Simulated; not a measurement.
# VF6Cs2Tl, a composed functional: a self-consistent calculation at fixed positions

Program: an electronic-structure code (development build), plane waves with its own PAW datasets. The cell is a slab in vacuum. It was generated, and needn't be a real material.

## Input

Lengths are in Å, energies in eV and positions fractional. Keys for the starting density, mixing and convergence are left out.

```yaml
crystal:
  lattice:
    - [6.72669, 0.0, 0.0]
    - [3.188216, 5.827163, 0.0]
    - [0.0, 0.0, 15.766574]
  atoms:
    - { symbol: V, position: [0.346878, 0.257529, 0.308893] }
    - { symbol: F, position: [0.837213, 0.260887, 0.035893] }
    - { symbol: F, position: [0.219985, 0.840947, 0.043189] }
    - { symbol: F, position: [0.471137, 0.008919, 0.230639] }
    - { symbol: F, position: [0.044714, 0.402423, 0.23626] }
    - { symbol: F, position: [0.435436, 0.443682, 0.251428] }
    - { symbol: F, position: [0.813093, 0.836863, 0.035859] }
    - { symbol: Cs, position: [0.353028, 0.252589, 0.046945] }
    - { symbol: Cs, position: [0.976442, 0.948921, 0.224073] }
    - { symbol: Tl, position: [0.61512, 0.682394, 0.135192] }
kpoints:
  mp_grid: { grid: [3, 3, 1], shift: [0.0, 0.5, 0.0] }
magnetization:
  spin_polarized: false
scf:
  occupations: { method: fermi_dirac }
  lower_state_search: "off"
hamiltonian:
  pseudopotentials: { kind: paw }
  xc:
    exchange: { pbe: { weight: 1.0, kappa: 1.216, mu: 0.1515 } }
    correlation: pbe
basis:
  ecutwfc: 420
```

## Result

- Free energy: -30255.3946 eV per cell, -3025.5395 eV per atom (its zero depends on the PAW datasets)
- Energy extrapolated to zero smearing: -30255.1009 eV per cell
- Valence electrons: 86
- k-points at the start of the run: 5
- Spin: not polarised

Electrons near each atom are the smooth valence density's integral over a sphere (radii in Å: V 1.40, F 0.96, Cs 1.40, Tl 1.40). The spheres may overlap, only waves up to 11 Å⁻¹ are summed, and the values aren't ionic charges.

| Atom | Electrons |
|---|---|
| V 1 | 12.28 |
| F 2 | 6.52 |
| F 3 | 6.54 |
| F 4 | 6.69 |
| F 5 | 6.61 |
| F 6 | 6.67 |
| F 7 | 6.56 |
| Cs 8 | 6.69 |
| Cs 9 | 6.68 |
| Tl 10 | 11.11 |

Long-wave Fourier components of the smooth valence density, as its integral over the cell times exp(-iG·r), in electrons:

| h k l | d, Å | Re | Im |
|---|---|---|---|
| 0 0 1 | 15.767 | 35.5 | -57.8 |
| 0 0 2 | 7.883 | -12.8 | -22.5 |
| 1 0 0 | 5.901 | -10.6 | -6.44 |
| 0 1 0 | 5.827 | 2.62 | -7.50 |
| 1 1 0 | 5.750 | -11.4 | 3.91 |
| 1 0 1 | 5.527 | -6.84 | 19.4 |
| 1 0 -1 | 5.527 | 9.99 | -2.99 |
| 0 1 1 | 5.466 | -2.99 | 10.2 |
| 0 1 -1 | 5.466 | 13.2 | 7.27 |
| 1 1 1 | 5.402 | 7.31 | 6.22 |
| 1 1 -1 | 5.402 | -0.22 | -18.4 |
| 0 0 3 | 5.255 | 13.2 | 5.81 |
| 1 0 2 | 4.724 | 20.6 | 11.9 |
| 1 0 -2 | 4.724 | -1.28 | 10.9 |

This state isn't known to be the ground state.
